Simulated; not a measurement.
# Ba2CuWO6, r2SCAN: a self-consistent calculation at fixed positions

Program: an electronic-structure code (development build), plane waves with its own PAW datasets. The cell is a slab in vacuum. It was generated, and needn't be a real material.

## Input

Lengths are in Å, energies in eV and positions fractional. Keys for the starting density, mixing and convergence are left out.

```yaml
crystal:
  lattice:
    - [5.370368, 0.0, 0.0]
    - [2.648187, 5.009154, 0.0]
    - [0.0, 0.0, 16.006729]
  atoms:
    - { symbol: Ba, position: [0.130636, 0.102988, 0.104072] }
    - { symbol: Ba, position: [0.492773, 0.388097, 0.243217] }
    - { symbol: Cu, position: [0.80469, 0.755243, 0.179464] }
    - { symbol: W, position: [0.449795, 0.45436, 0.029798] }
    - { symbol: O, position: [0.004073, 0.888717, 0.247379] }
    - { symbol: O, position: [0.482567, 0.918471, 0.253448] }
    - { symbol: O, position: [0.629016, 0.605382, 0.103203] }
    - { symbol: O, position: [0.121159, 0.596134, 0.093943] }
    - { symbol: O, position: [0.015025, 0.347012, 0.246879] }
    - { symbol: O, position: [0.614669, 0.147444, 0.091387] }
kpoints:
  mp_grid: { grid: [4, 4, 1], shift: [0.5, 0.5, 0.0] }
magnetization:
  spin_polarized: false
scf:
  occupations: { method: fermi_dirac }
  lower_state_search: "off"
hamiltonian:
  pseudopotentials: { kind: paw }
  xc: r2scan
basis:
  ecutwfc: 500
```

## Result

- Free energy: -32364.2849 eV per cell, -3236.4285 eV per atom (its zero depends on the PAW datasets)
- Energy extrapolated to zero smearing: -32364.1807 eV per cell
- Valence electrons: 89
- k-points at the start of the run: 8
- Spin: not polarised

Electrons near each atom are the smooth valence density's integral over a sphere (radii in Å: Ba 1.40, Cu 1.40, W 1.40, O 0.95). The spheres may overlap, only waves up to 11 Å⁻¹ are summed, and the values aren't ionic charges.

| Atom | Electrons |
|---|---|
| Ba 1 | 7.42 |
| Ba 2 | 7.38 |
| Cu 3 | 18.98 |
| W 4 | 12.90 |
| O 5 | 5.45 |
| O 6 | 5.44 |
| O 7 | 5.68 |
| O 8 | 5.71 |
| O 9 | 5.44 |
| O 10 | 5.74 |

Long-wave Fourier components of the smooth valence density, as its integral over the cell times exp(-iG·r), in electrons:

| h k l | d, Å | Re | Im |
|---|---|---|---|
| 0 0 1 | 16.007 | 44.0 | -62.9 |
| 0 0 2 | 8.003 | -17.6 | -43.6 |
| 0 0 3 | 5.336 | -15.2 | -0.44 |
| 0 1 0 | 5.009 | -9.03 | 9.73 |
| 0 1 1 | 4.780 | 1.01 | 3.05 |
| 0 1 -1 | 4.780 | -21.8 | 2.17 |
| 1 0 0 | 4.748 | -4.50 | 10.3 |
| 1 1 0 | 4.719 | -5.88 | 11.4 |
| 1 0 1 | 4.552 | 4.57 | 0.11 |
| 1 0 -1 | 4.552 | -18.5 | 6.25 |
| 1 1 1 | 4.526 | 7.77 | 19.9 |
| 1 1 -1 | 4.526 | -3.39 | -2.99 |
| 0 1 2 | 4.246 | -0.80 | -7.06 |
| 0 1 -2 | 4.246 | -20.5 | -15.7 |

This state isn't known to be the ground state.
